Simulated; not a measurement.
# Fe2O6Ba2, r2SCAN +U: a self-consistent calculation at fixed positions

Program: an electronic-structure code (development build), plane waves with its own PAW datasets. The cell matches entry 4124844 of the Crystallography Open Database, at 1.042 times its volume per atom.

## Input

Lengths are in Å, energies in eV and positions fractional. Keys for the starting density, mixing and convergence are left out.

```yaml
crystal:
  lattice:
    - [4.07543912, 0.0, 0.0]
    - [0.0, 4.07543912, 0.0]
    - [0.0, 0.0, 8.15087824]
  atoms:
    - { symbol: Fe, position: [0.5, 0.5, 0.25] }
    - { symbol: Fe, position: [0.5, 0.5, 0.75] }
    - { symbol: O, position: [0.5, 0.5, 0.0] }
    - { symbol: O, position: [0.5, 0.5, 0.5] }
    - { symbol: O, position: [0.0, 0.5, 0.25] }
    - { symbol: O, position: [0.0, 0.5, 0.75] }
    - { symbol: O, position: [0.5, 0.0, 0.25] }
    - { symbol: O, position: [0.5, 0.0, 0.75] }
    - { symbol: Ba, position: [0.0, 0.0, 0.0] }
    - { symbol: Ba, position: [0.0, 0.0, 0.5] }
kpoints:
  mp_grid: { grid: [5, 5, 3], shift: [0.5, 0.5, 0.0] }
magnetization:
  spin_polarized: true
scf:
  occupations: { method: fermi_dirac }
hamiltonian:
  pseudopotentials: { kind: paw }
  xc: r2scan
  hubbard:
    projectors: all-electron-ortho-atomic
    sites: [{ species: Fe, l: d, u_eff: 6.74 }]
basis:
  ecutwfc: 500
```

## Result

- Free energy: -24312.1722 eV per cell, -2431.2172 eV per atom (its zero depends on the PAW datasets)
- Energy extrapolated to zero smearing: -24312.0937 eV per cell
- Valence electrons: 88
- k-points at the start of the run: 12
- Spin: collinear
- Total spin moment of the cell: about 8.4 μB

Electrons near each atom are the smooth valence density's integral over a sphere (radii in Å: Fe 1.40, O 0.95, Ba 1.40). The spheres may overlap, only waves up to 11 Å⁻¹ are summed, and the values aren't ionic charges. The spin moments are the program's own, from other spheres that don't overlap.

| Atom | Electrons | Spin moment, μB |
|---|---|---|
| Fe 1 | 15.48 | 4.06 |
| Fe 2 | 15.48 | 4.06 |
| O 3 | 5.65 | -0.07 |
| O 4 | 5.65 | -0.07 |
| O 5 | 5.65 | -0.07 |
| O 6 | 5.65 | -0.07 |
| O 7 | 5.65 | -0.07 |
| O 8 | 5.65 | -0.07 |
| Ba 9 | 7.41 | 0.00 |
| Ba 10 | 7.41 | 0.00 |

Long-wave Fourier components of the smooth valence density, as its integral over the cell times exp(-iG·r), in electrons:

| h k l | d, Å | Re | Im |
|---|---|---|---|
| 0 0 2 | 4.075 | -25.0 | 0.00 |
| 0 1 0 | 4.075 | -25.0 | 0.00 |
| 1 0 0 | 4.075 | -25.0 | 0.00 |
| 0 1 2 | 2.882 | 19.0 | 0.00 |
| 0 1 -2 | 2.882 | 19.0 | 0.00 |
| 1 0 2 | 2.882 | 19.0 | 0.00 |
| 1 0 -2 | 2.882 | 19.0 | 0.00 |
| 1 1 0 | 2.882 | 19.0 | 0.00 |
| 1 -1 0 | 2.882 | 19.0 | 0.00 |
| 1 1 2 | 2.353 | 6.99 | 0.00 |
| 1 1 -2 | 2.353 | 6.99 | 0.00 |
| 1 -1 2 | 2.353 | 6.99 | 0.00 |
| 1 -1 -2 | 2.353 | 6.99 | 0.00 |
| 0 0 4 | 2.038 | 37.5 | 0.00 |

This state isn't known to be the ground state.
